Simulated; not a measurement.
# Rb2O6N2, a composed functional: a self-consistent calculation at fixed positions

Program: an electronic-structure code (development build), plane waves with its own PAW datasets. The cell is a slab in vacuum. It was generated, and needn't be a real material.

## Input

Lengths are in Å, energies in eV and positions fractional. Keys for the starting density, mixing and convergence are left out.

```yaml
crystal:
  lattice:
    - [4.972313, 0.0, 0.0]
    - [0.024264, -5.70291, 0.0]
    - [0.0, 0.0, 14.287128]
  atoms:
    - { symbol: Rb, position: [0.586965, 0.033871, 0.260413] }
    - { symbol: Rb, position: [0.381856, 0.51352, 0.082836] }
    - { symbol: O, position: [0.27379, 0.013214, 0.08726] }
    - { symbol: O, position: [0.749614, 0.54088, 0.253553] }
    - { symbol: O, position: [0.864433, 0.816226, 0.083989] }
    - { symbol: O, position: [0.817131, 0.186483, 0.077443] }
    - { symbol: O, position: [0.138367, 0.335953, 0.246811] }
    - { symbol: O, position: [0.11893, 0.735608, 0.254293] }
    - { symbol: "N", position: [0.995212, 0.993165, 0.089306] }
    - { symbol: "N", position: [0.013031, 0.535359, 0.258354] }
kpoints:
  mp_grid: { grid: [4, 3, 1], shift: [0.5, 0.0, 0.0] }
magnetization:
  spin_polarized: false
scf:
  occupations: { method: fermi_dirac }
  lower_state_search: "off"
hamiltonian:
  pseudopotentials: { kind: paw }
  xc: { exchange: r2scan, correlation: pbesol }
basis:
  ecutwfc: 500
```

## Result

- Free energy: -10752.5876 eV per cell, -1075.2588 eV per atom (its zero depends on the PAW datasets)
- Energy extrapolated to zero smearing: -10752.5876 eV per cell
- Valence electrons: 64
- k-points at the start of the run: 6
- Spin: not polarised

Electrons near each atom are the smooth valence density's integral over a sphere (radii in Å: Rb 1.40, O 0.95, N 1.02). The spheres may overlap, only waves up to 11 Å⁻¹ are summed, and the values aren't ionic charges.

| Atom | Electrons |
|---|---|
| Rb 1 | 7.48 |
| Rb 2 | 7.48 |
| O 3 | 5.72 |
| O 4 | 5.89 |
| O 5 | 6.08 |
| O 6 | 5.70 |
| O 7 | 5.89 |
| O 8 | 5.98 |
| N 9 | 6.06 |
| N 10 | 6.34 |

Long-wave Fourier components of the smooth valence density, as its integral over the cell times exp(-iG·r), in electrons:

| h k l | d, Å | Re | Im |
|---|---|---|---|
| 0 0 1 | 14.287 | 26.1 | -47.1 |
| 0 0 2 | 7.144 | -14.8 | -23.8 |
| 0 1 0 | 5.703 | 1.19 | 1.79 |
| 0 1 1 | 5.296 | 8.02 | 2.09 |
| 0 1 -1 | 5.296 | 4.20 | -2.56 |
| 1 0 0 | 4.972 | 10.0 | 0.10 |
| 0 0 3 | 4.762 | 2.14 | -0.11 |
| 1 0 1 | 4.696 | 3.76 | -8.51 |
| 1 0 -1 | 4.696 | 3.60 | 7.43 |
| 0 1 2 | 4.457 | 9.19 | -8.10 |
| 0 1 -2 | 4.457 | 9.49 | 4.28 |
| 1 0 2 | 4.081 | -4.88 | -3.87 |
| 1 0 -2 | 4.081 | -2.75 | 3.74 |
| 1 1 0 | 3.756 | -0.85 | 5.90 |

This state isn't known to be the ground state.
